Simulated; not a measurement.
# Hf2Cr4, PBE with spin-orbit coupling: a self-consistent calculation at fixed positions

Program: an electronic-structure code (development build), plane waves with its own PAW datasets. The cell is a known structure type with other elements put in, at an estimated volume. It was generated, and needn't be a real material.

## Input

Lengths are in Å, energies in eV and positions fractional. Keys for the starting density, mixing and convergence are left out.

```yaml
crystal:
  lattice:
    - [0.0, 3.609211, 3.609211]
    - [3.609211, 0.0, 3.609211]
    - [3.609211, 3.609211, 0.0]
  atoms:
    - { symbol: Hf, position: [0.0, 0.0, 0.0] }
    - { symbol: Hf, position: [0.25, 0.25, 0.25] }
    - { symbol: Cr, position: [0.625, 0.625, 0.625] }
    - { symbol: Cr, position: [0.125, 0.625, 0.625] }
    - { symbol: Cr, position: [0.625, 0.625, 0.125] }
    - { symbol: Cr, position: [0.625, 0.125, 0.625] }
kpoints:
  mp_grid: { grid: [4, 4, 4], shift: [0.0, 0.0, 0.0] }
magnetization:
  noncollinear: true
  spin_orbit: true
scf:
  occupations: { method: fermi_dirac }
hamiltonian:
  pseudopotentials: { kind: paw_fr }
  xc: pbe
basis:
  ecutwfc: 420
```

## Result

- Free energy: -44992.0241 eV per cell, -7498.6707 eV per atom (its zero depends on the PAW datasets)
- Energy extrapolated to zero smearing: -44991.9721 eV per cell
- Valence electrons: 108
- k-points at the start of the run: 8
- Spin: spinor wavefunctions, with every site's spin moment under 0.01 μB

Electrons near each atom are the smooth valence density's integral over a sphere (radii in Å: Hf 1.40, Cr 1.40). The spheres may overlap, only waves up to 11 Å⁻¹ are summed, and the values aren't ionic charges.

| Atom | Electrons |
|---|---|
| Hf 1 | 24.02 |
| Hf 2 | 24.02 |
| Cr 3 | 13.64 |
| Cr 4 | 13.64 |
| Cr 5 | 13.64 |
| Cr 6 | 13.64 |

Long-wave Fourier components of the smooth valence density, as its integral over the cell times exp(-iG·r), in electrons:

| h k l | d, Å | Re | Im |
|---|---|---|---|
| 0 0 1 | 4.168 | 4.84 | -4.84 |
| 0 1 0 | 4.168 | 4.84 | -4.84 |
| 1 0 0 | 4.168 | 4.84 | -4.84 |
| 1 1 1 | 4.168 | 4.84 | 4.84 |
| 0 1 -1 | 2.552 | 30.8 | 0.00 |
| 1 0 -1 | 2.552 | 30.8 | 0.00 |
| 1 1 2 | 2.552 | 30.8 | 0.00 |
| 1 2 1 | 2.552 | 30.8 | 0.00 |
| 1 -1 0 | 2.552 | 30.8 | 0.00 |
| 2 1 1 | 2.552 | 30.8 | 0.00 |
| 0 1 2 | 2.176 | 23.4 | 23.4 |
| 0 2 1 | 2.176 | 23.4 | 23.4 |
| 1 0 2 | 2.176 | 23.4 | 23.4 |
| 1 1 -1 | 2.176 | 23.4 | -23.4 |

This state isn't known to be the ground state.
